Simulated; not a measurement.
# Rh2NiW, a composed functional: a self-consistent calculation at fixed positions

Program: an electronic-structure code (development build), plane waves with its own PAW datasets. The cell is a known structure type with other elements put in, then strained and with its atoms displaced. It was generated, and needn't be a real material.

## Input

Lengths are in Å, energies in eV and positions fractional. Keys for the starting density, mixing and convergence are left out.

```yaml
crystal:
  lattice:
    - [0.001222, 2.850464, 2.868082]
    - [2.795715, 0.025373, 2.843931]
    - [2.771084, 2.801683, 0.050004]
  atoms:
    - { symbol: Rh, position: [0.211387, 0.260073, 0.293847], spin: 1.0 }
    - { symbol: Rh, position: [0.74646, 0.799769, 0.695052], spin: 1.0 }
    - { symbol: Ni, position: [0.037163, 0.976277, 0.979765], spin: 2.0 }
    - { symbol: W, position: [0.48248, 0.521943, 0.474587], spin: 1.0 }
kpoints:
  mp_grid: { grid: [3, 3, 3], shift: [0, 0, 0] }
magnetization:
  spin_polarized: true
scf:
  occupations: { method: cold, width: 0.0106 }
hamiltonian:
  pseudopotentials: { kind: paw }
  xc: { preset: r2scan0, exx: 0.242 }
basis:
  ecutwfc: 500
```

## Result

The hybrid ran on the mesh above. Its free energy and density were then corrected to a 6×6×6 mesh, by adding the change that an r2SCAN run showed between the two meshes.

- Free energy: -29059.9798 eV per cell, -7264.9950 eV per atom (its zero depends on the PAW datasets)
- Valence electrons: 66
- k-points at the start of the run: 14
- Spin: collinear
- Total spin moment of the cell: about 0.0 μB

Electrons near each atom are the smooth valence density's integral over a sphere (radii in Å: Rh 1.40, Ni 1.38, W 1.40). The spheres may overlap, only waves up to 11 Å⁻¹ are summed, and the values aren't ionic charges. The spin moments are the program's own, from other spheres that don't overlap.

| Atom | Electrons | Spin moment, μB |
|---|---|---|
| Rh 1 | 17.46 | 0.03 |
| Rh 2 | 17.41 | 0.04 |
| Ni 3 | 18.92 | -0.01 |
| W 4 | 13.33 | 0.01 |

Long-wave Fourier components of the smooth valence density, as its integral over the cell times exp(-iG·r), in electrons:

| h k l | d, Å | Re | Im |
|---|---|---|---|
| 1 1 1 | 3.272 | 8.07 | -0.49 |
| 1 0 0 | 3.270 | 8.45 | -3.86 |
| 0 1 0 | 3.234 | 9.01 | 2.68 |
| 0 0 1 | 3.196 | -0.61 | 0.30 |
| 1 1 0 | 2.830 | 0.28 | -0.20 |
| 1 0 1 | 2.813 | 0.13 | -2.93 |
| 0 1 1 | 2.783 | -0.13 | 6.80 |
| 2 1 1 | 2.022 | 27.7 | 0.42 |
| 1 2 1 | 1.994 | 27.1 | -0.76 |
| 1 -1 0 | 1.987 | 25.9 | 1.14 |
| 1 0 -1 | 1.975 | 25.4 | -2.71 |
| 1 1 2 | 1.970 | 25.9 | 3.01 |
| 0 1 -1 | 1.969 | 25.5 | -3.47 |
| 2 2 1 | 1.718 | 8.16 | -0.78 |

This state isn't known to be the ground state.
